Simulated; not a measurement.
# Mn12Dy, PBE: a self-consistent calculation at fixed positions

Program: an electronic-structure code (development build), plane waves with its own PAW datasets. The cell is strained, with displaced atoms. It was generated, and needn't be a real material.

## Input

Lengths are in Å, energies in eV and positions fractional. Keys for the starting density, mixing and convergence are left out.

```yaml
crystal:
  lattice:
    - [-0.002248, -0.000374, 4.796246]
    - [4.365632, -4.368077, 2.396416]
    - [4.369564, 4.369761, -2.400511]
  atoms:
    - { symbol: Mn, position: [0.514041, 0.789964, 0.79852] }
    - { symbol: Mn, position: [0.28246, 0.228916, 0.768035] }
    - { symbol: Mn, position: [0.463598, 0.218556, 0.206096] }
    - { symbol: Mn, position: [0.699566, 0.796218, 0.200755] }
    - { symbol: Mn, position: [0.493287, 0.989207, 0.502696] }
    - { symbol: Mn, position: [0.527566, 0.493746, 0.003356] }
    - { symbol: Mn, position: [0.009186, 0.98263, 0.506522] }
    - { symbol: Mn, position: [0.99191, 0.50819, 0.993183] }
    - { symbol: Dy, position: [0.019503, 0.020895, 0.007509] }
    - { symbol: Mn, position: [0.00262, 0.354964, 0.360535] }
    - { symbol: Mn, position: [0.34218, 0.64417, 0.356985] }
    - { symbol: Mn, position: [0.004938, 0.655905, 0.669992] }
    - { symbol: Mn, position: [0.622845, 0.346115, 0.625602] }
kpoints:
  mp_grid: { grid: [4, 3, 3], shift: [0.5, 0.5, 0.5] }
magnetization:
  spin_polarized: false
scf:
  occupations: { method: fermi_dirac }
  lower_state_search: "off"
hamiltonian:
  pseudopotentials: { kind: paw }
  xc: pbe
basis:
  ecutwfc: 420
```

## Result

- Free energy: -57384.1576 eV per cell, -4414.1660 eV per atom (its zero depends on the PAW datasets)
- Energy extrapolated to zero smearing: -57383.4546 eV per cell
- Valence electrons: 200
- k-points at the start of the run: 18
- Spin: not polarised

Electrons near each atom are the smooth valence density's integral over a sphere (radii in Å: Mn 1.40, Dy 1.40). The spheres may overlap, only waves up to 11 Å⁻¹ are summed, and the values aren't ionic charges.

| Atom | Electrons |
|---|---|
| Mn 1 | 14.75 |
| Mn 2 | 14.70 |
| Mn 3 | 14.66 |
| Mn 4 | 14.68 |
| Mn 5 | 14.91 |
| Mn 6 | 14.87 |
| Mn 7 | 14.83 |
| Mn 8 | 14.94 |
| Dy 9 | 17.97 |
| Mn 10 | 14.44 |
| Mn 11 | 14.46 |
| Mn 12 | 14.51 |
| Mn 13 | 14.49 |

Long-wave Fourier components of the smooth valence density, as its integral over the cell times exp(-iG·r), in electrons:

| h k l | d, Å | Re | Im |
|---|---|---|---|
| 0 0 1 | 6.179 | -2.29 | 1.18 |
| 0 1 0 | 6.176 | -2.95 | -0.29 |
| 0 1 -1 | 4.369 | -11.8 | 1.55 |
| 0 1 1 | 4.368 | -14.8 | 0.19 |
| 1 0 -1 | 4.206 | -1.68 | 2.83 |
| 1 1 -1 | 4.205 | -4.09 | -4.93 |
| 1 0 0 | 4.204 | -6.03 | -4.74 |
| 1 1 0 | 4.202 | -8.78 | -1.82 |
| 0 0 2 | 3.089 | 8.45 | -4.05 |
| 0 2 0 | 3.088 | 3.30 | 4.25 |
| 1 0 -2 | 3.031 | 6.61 | 1.21 |
| 1 1 -2 | 3.030 | 12.6 | -8.42 |
| 1 -1 -1 | 3.030 | 8.04 | 0.29 |
| 1 -1 0 | 3.029 | 12.1 | -2.80 |

This state isn't known to be the ground state.
